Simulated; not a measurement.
# Au2GeZnSe4, a composed functional: a self-consistent calculation at fixed positions

Program: an electronic-structure code (development build), plane waves with its own PAW datasets. The cell is a known structure type with other elements put in, then strained and with its atoms displaced. It was generated, and needn't be a real material.

## Input

Lengths are in Å, energies in eV and positions fractional. Keys for the starting density, mixing and convergence are left out.

```yaml
crystal:
  lattice:
    - [0.018634, 6.015229, 0.053625]
    - [5.687514, 0.018634, 0.11921]
    - [2.735725, 2.964144, -5.485309]
  atoms:
    - { symbol: Au, position: [0.251897, 0.795519, 0.48875] }
    - { symbol: Au, position: [0.693202, 0.208908, 0.4815] }
    - { symbol: Ge, position: [0.489629, 0.477813, 0.030756] }
    - { symbol: Zn, position: [0.992661, 0.96629, 6.8e-05] }
    - { symbol: Se, position: [0.39431, 0.355493, 0.737389] }
    - { symbol: Se, position: [0.600159, 0.101975, 0.265689] }
    - { symbol: Se, position: [0.879461, 0.910519, 0.725026] }
    - { symbol: Se, position: [0.127719, 0.679401, 0.288659] }
kpoints:
  mp_grid: { grid: [4, 4, 3], shift: [0.5, 0.5, 0.5] }
magnetization:
  spin_polarized: false
scf:
  occupations: { method: methfessel_paxton, width: 0.2547 }
  lower_state_search: "off"
hamiltonian:
  pseudopotentials: { kind: paw }
  xc: { exchange: b88, correlation: lda }
basis:
  ecutwfc: 420
```

## Result

- Free energy: -56339.7604 eV per cell, -7042.4700 eV per atom (its zero depends on the PAW datasets)
- Energy extrapolated to zero smearing: -56339.7653 eV per cell
- Valence electrons: 128
- k-points at the start of the run: 24
- Spin: not polarised

Electrons near each atom are the smooth valence density's integral over a sphere (radii in Å: Au 1.40, Ge 1.40, Zn 1.40, Se 1.40). The spheres may overlap, only waves up to 11 Å⁻¹ are summed, and the values aren't ionic charges.

| Atom | Electrons |
|---|---|
| Au 1 | 18.50 |
| Au 2 | 18.42 |
| Ge 3 | 12.71 |
| Zn 4 | 11.25 |
| Se 5 | 15.19 |
| Se 6 | 16.05 |
| Se 7 | 15.23 |
| Se 8 | 15.54 |

Long-wave Fourier components of the smooth valence density, as its integral over the cell times exp(-iG·r), in electrons:

| h k l | d, Å | Re | Im |
|---|---|---|---|
| 0 0 1 | 5.567 | -18.0 | -5.08 |
| 1 0 0 | 5.332 | -9.79 | -2.19 |
| 1 0 1 | 5.252 | 0.45 | 5.31 |
| 0 1 0 | 5.151 | 15.1 | 1.09 |
| 0 1 1 | 4.979 | -4.20 | -2.52 |
| 1 1 1 | 4.143 | -6.94 | -8.36 |
| 1 -1 0 | 4.119 | -7.70 | -12.6 |
| 1 1 0 | 3.394 | 45.1 | 53.2 |
| 1 -1 1 | 3.340 | 41.0 | 48.5 |
| 1 -1 -1 | 3.283 | 48.0 | -41.6 |
| 1 1 2 | 3.257 | 34.2 | -33.9 |
| 1 0 -1 | 3.184 | 3.47 | -1.87 |
| 0 1 -1 | 3.169 | -13.6 | -0.98 |
| 1 0 2 | 3.133 | 0.73 | 2.48 |

This state isn't known to be the ground state.
